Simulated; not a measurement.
# ReRb2F6, PBEsol: a self-consistent calculation at fixed positions

Program: an electronic-structure code (development build), plane waves with its own PAW datasets. The cell is a known structure type with other elements put in, then strained and with its atoms displaced. It was generated, and needn't be a real material.

## Input

Lengths are in Å, energies in eV and positions fractional. Keys for the starting density, mixing and convergence are left out.

```yaml
crystal:
  lattice:
    - [5.882533, 0.078331, 0.100586]
    - [-2.87343, 5.218767, -0.032609]
    - [-2.833314, 1.730803, 5.151013]
  atoms:
    - { symbol: Re, position: [0.492708, 0.482455, 0.485758] }
    - { symbol: Rb, position: [0.773015, 0.255436, 0.275525] }
    - { symbol: Rb, position: [0.217479, 0.783079, 0.696846] }
    - { symbol: F, position: [0.353113, 0.290554, 0.245986] }
    - { symbol: F, position: [0.719691, 0.85646, 0.237265] }
    - { symbol: F, position: [0.13677, 0.613805, 0.263202] }
    - { symbol: F, position: [0.611295, 0.742698, 0.738131] }
    - { symbol: F, position: [0.268488, 0.15882, 0.73304] }
    - { symbol: F, position: [0.851175, 0.356207, 0.74969] }
kpoints:
  mp_grid: { grid: [4, 4, 4], shift: [0.5, 0.0, 0.0] }
magnetization:
  spin_polarized: false
scf:
  occupations: { method: fermi_dirac }
  lower_state_search: "off"
hamiltonian:
  pseudopotentials: { kind: paw }
  xc: pbesol
basis:
  ecutwfc: 420
```

## Result

- Free energy: -21973.7502 eV per cell, -2441.5278 eV per atom (its zero depends on the PAW datasets)
- Energy extrapolated to zero smearing: -21973.5484 eV per cell
- Valence electrons: 75
- k-points at the start of the run: 32
- Spin: not polarised

Electrons near each atom are the smooth valence density's integral over a sphere (radii in Å: Re 1.40, Rb 1.40, F 0.96). The spheres may overlap, only waves up to 11 Å⁻¹ are summed, and the values aren't ionic charges.

| Atom | Electrons |
|---|---|
| Re 1 | 13.21 |
| Rb 2 | 7.62 |
| Rb 3 | 7.63 |
| F 4 | 6.68 |
| F 5 | 6.62 |
| F 6 | 6.65 |
| F 7 | 6.61 |
| F 8 | 6.66 |
| F 9 | 6.61 |

Long-wave Fourier components of the smooth valence density, as its integral over the cell times exp(-iG·r), in electrons:

| h k l | d, Å | Re | Im |
|---|---|---|---|
| 0 0 1 | 5.193 | -15.9 | -1.24 |
| 0 1 0 | 4.972 | -13.5 | -2.26 |
| 1 0 0 | 4.972 | -11.8 | -1.11 |
| 1 -1 -1 | 4.789 | -13.9 | 2.90 |
| 0 1 1 | 4.370 | 5.87 | 4.14 |
| 1 -1 0 | 4.303 | 5.63 | 1.32 |
| 1 0 -1 | 4.255 | 5.09 | 2.26 |
| 1 0 1 | 3.165 | 10.6 | 2.30 |
| 0 1 -1 | 3.120 | 10.7 | -2.96 |
| 1 -1 -2 | 3.052 | 10.4 | -2.26 |
| 1 1 0 | 3.045 | 1.45 | 0.78 |
| 1 -2 -1 | 2.976 | 0.61 | -2.34 |
| 2 -1 -1 | 2.939 | 3.01 | 0.27 |
| 0 1 2 | 2.688 | -1.67 | -2.73 |

This state isn't known to be the ground state.
